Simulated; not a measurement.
# C8Sc6Rh2, a composed functional: a self-consistent calculation at fixed positions

Program: an electronic-structure code (development build), plane waves with its own PAW datasets. The cell is strained, with displaced atoms. It was generated, and needn't be a real material.

## Input

Lengths are in Å, energies in eV and positions fractional. Keys for the starting density, mixing and convergence are left out.

```yaml
crystal:
  lattice:
    - [5.638476, -0.000229, -0.007064]
    - [2.819489, -6.153655, -0.017851]
    - [1.568532, -0.012638, -5.452158]
  atoms:
    - { symbol: C, position: [0.291989, 0.255541, 0.923899] }
    - { symbol: C, position: [0.440473, 0.257917, 0.08065] }
    - { symbol: C, position: [0.689129, 0.763947, 0.073858] }
    - { symbol: C, position: [0.538447, 0.747504, 0.91957] }
    - { symbol: Sc, position: [0.314744, 0.382143, 0.505847] }
    - { symbol: Sc, position: [0.671314, 0.616158, 0.512245] }
    - { symbol: Sc, position: [0.752539, 0.013936, 0.775682] }
    - { symbol: Sc, position: [0.24805, 0.999077, 0.230124] }
    - { symbol: C, position: [0.032894, 0.760278, 0.425584] }
    - { symbol: C, position: [0.214919, 0.746495, 0.576467] }
    - { symbol: C, position: [0.947083, 0.255002, 0.571] }
    - { symbol: C, position: [0.801924, 0.25725, 0.43498] }
    - { symbol: Rh, position: [0.267847, 0.005963, 0.739601] }
    - { symbol: Rh, position: [0.740052, 0.007637, 0.246467] }
    - { symbol: Sc, position: [0.203493, 0.608255, 0.001236] }
    - { symbol: Sc, position: [0.812909, 0.376157, 0.994388] }
kpoints:
  mp_grid: { grid: [4, 3, 4], shift: [0.0, 0.5, 0.5] }
magnetization:
  spin_polarized: false
scf:
  occupations: { method: gaussian, width: 0.0393 }
  lower_state_search: "off"
hamiltonian:
  pseudopotentials: { kind: paw }
  xc: { exchange: r2scan, correlation: pbe }
basis:
  ecutwfc: 500
```

## Result

- Free energy: -27695.7152 eV per cell, -1730.9822 eV per atom (its zero depends on the PAW datasets)
- Energy extrapolated to zero smearing: -27695.7137 eV per cell
- Valence electrons: 132
- k-points at the start of the run: 24
- Spin: not polarised

Electrons near each atom are the smooth valence density's integral over a sphere (radii in Å: C 1.06, Sc 1.40, Rh 1.40). The spheres may overlap, only waves up to 11 Å⁻¹ are summed, and the values aren't ionic charges.

| Atom | Electrons |
|---|---|
| C 1 | 4.30 |
| C 2 | 4.29 |
| C 3 | 4.17 |
| C 4 | 4.20 |
| Sc 5 | 9.71 |
| Sc 6 | 9.78 |
| Sc 7 | 9.91 |
| Sc 8 | 9.91 |
| C 9 | 4.03 |
| C 10 | 4.07 |
| C 11 | 4.47 |
| C 12 | 4.46 |
| Rh 13 | 16.63 |
| Rh 14 | 16.59 |
| Sc 15 | 9.75 |
| Sc 16 | 9.70 |

Long-wave Fourier components of the smooth valence density, as its integral over the cell times exp(-iG·r), in electrons:

| h k l | d, Å | Re | Im |
|---|---|---|---|
| 0 1 0 | 6.154 | 20.9 | -2.78 |
| 0 0 1 | 5.450 | 1.76 | 1.39 |
| 1 0 0 | 4.960 | -4.20 | -0.84 |
| 1 1 0 | 4.956 | 0.42 | -0.59 |
| 1 1 1 | 4.247 | 12.6 | 1.05 |
| 1 0 1 | 4.239 | 12.6 | -0.33 |
| 0 1 1 | 4.089 | 2.22 | -1.62 |
| 0 1 -1 | 4.071 | 1.23 | 0.67 |
| 1 0 -1 | 3.279 | -12.7 | 1.44 |
| 1 1 -1 | 3.273 | -15.3 | 2.53 |
| 1 -1 0 | 3.272 | -1.60 | 2.45 |
| 1 2 0 | 3.268 | -1.12 | 0.51 |
| 0 2 0 | 3.077 | 18.1 | -1.50 |
| 1 2 1 | 3.042 | -5.39 | -0.73 |

This state isn't known to be the ground state.
